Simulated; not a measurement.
# F6KRb2Bi, a composed functional: a self-consistent calculation at fixed positions

Program: an electronic-structure code (development build), plane waves with its own PAW datasets. The cell is strained, with displaced atoms. It was generated, and needn't be a real material.

## Input

Lengths are in Å, energies in eV and positions fractional. Keys for the starting density, mixing and convergence are left out.

```yaml
crystal:
  lattice:
    - [-0.069242, 4.83191, 4.758456]
    - [4.584191, -0.010449, 4.699663]
    - [4.457741, 4.646666, 0.116002]
  atoms:
    - { symbol: F, position: [0.714113, 0.241978, 0.217379] }
    - { symbol: F, position: [0.231606, 0.759628, 0.199907] }
    - { symbol: F, position: [0.215616, 0.799699, 0.763066] }
    - { symbol: F, position: [0.722444, 0.256754, 0.786824] }
    - { symbol: F, position: [0.228868, 0.189535, 0.807184] }
    - { symbol: F, position: [0.800692, 0.772466, 0.210352] }
    - { symbol: K, position: [0.459431, 0.499944, 0.518585] }
    - { symbol: Rb, position: [0.232516, 0.328833, 0.19861] }
    - { symbol: Rb, position: [0.732137, 0.792508, 0.767738] }
    - { symbol: Bi, position: [0.017833, 0.965167, 0.030286] }
kpoints:
  mp_grid: { grid: [4, 4, 4], shift: [0.5, 0.5, 0.0] }
magnetization:
  spin_polarized: false
scf:
  occupations: { method: gaussian, width: 0.0229 }
  lower_state_search: "off"
hamiltonian:
  pseudopotentials: { kind: paw }
  xc: { exchange: { rpbe: 0.24, slater: 0.76 }, correlation: pbe }
basis:
  ecutwfc: 420
```

## Result

- Free energy: -24657.8482 eV per cell, -2465.7848 eV per atom (its zero depends on the PAW datasets)
- Energy extrapolated to zero smearing: -24657.8482 eV per cell
- Valence electrons: 84
- k-points at the start of the run: 32
- Spin: not polarised

Electrons near each atom are the smooth valence density's integral over a sphere (radii in Å: F 0.96, K 1.40, Rb 1.40, Bi 1.40). The spheres may overlap, only waves up to 11 Å⁻¹ are summed, and the values aren't ionic charges.

| Atom | Electrons |
|---|---|
| F 1 | 6.67 |
| F 2 | 6.83 |
| F 3 | 6.74 |
| F 4 | 6.63 |
| F 5 | 6.73 |
| F 6 | 6.76 |
| K 7 | 7.90 |
| Rb 8 | 7.44 |
| Rb 9 | 7.42 |
| Bi 10 | 13.70 |

Long-wave Fourier components of the smooth valence density, as its integral over the cell times exp(-iG·r), in electrons:

| h k l | d, Å | Re | Im |
|---|---|---|---|
| 1 0 0 | 5.492 | 7.13 | -3.23 |
| 0 1 0 | 5.406 | 8.66 | 2.86 |
| 1 1 1 | 5.385 | 12.9 | -0.66 |
| 0 0 1 | 5.212 | 16.5 | -0.89 |
| 1 0 1 | 4.739 | 18.1 | -5.58 |
| 1 1 0 | 4.668 | 19.7 | 8.23 |
| 0 1 1 | 4.552 | 18.8 | 4.34 |
| 2 1 1 | 3.390 | 12.0 | 2.17 |
| 1 -1 0 | 3.355 | 11.1 | -5.60 |
| 1 2 1 | 3.281 | 12.6 | -3.21 |
| 0 1 -1 | 3.265 | 11.6 | -3.00 |
| 1 0 -1 | 3.237 | 12.2 | 2.42 |
| 1 1 2 | 3.216 | 13.5 | -7.53 |
| 2 0 1 | 2.904 | -1.26 | -7.46 |

This state isn't known to be the ground state.
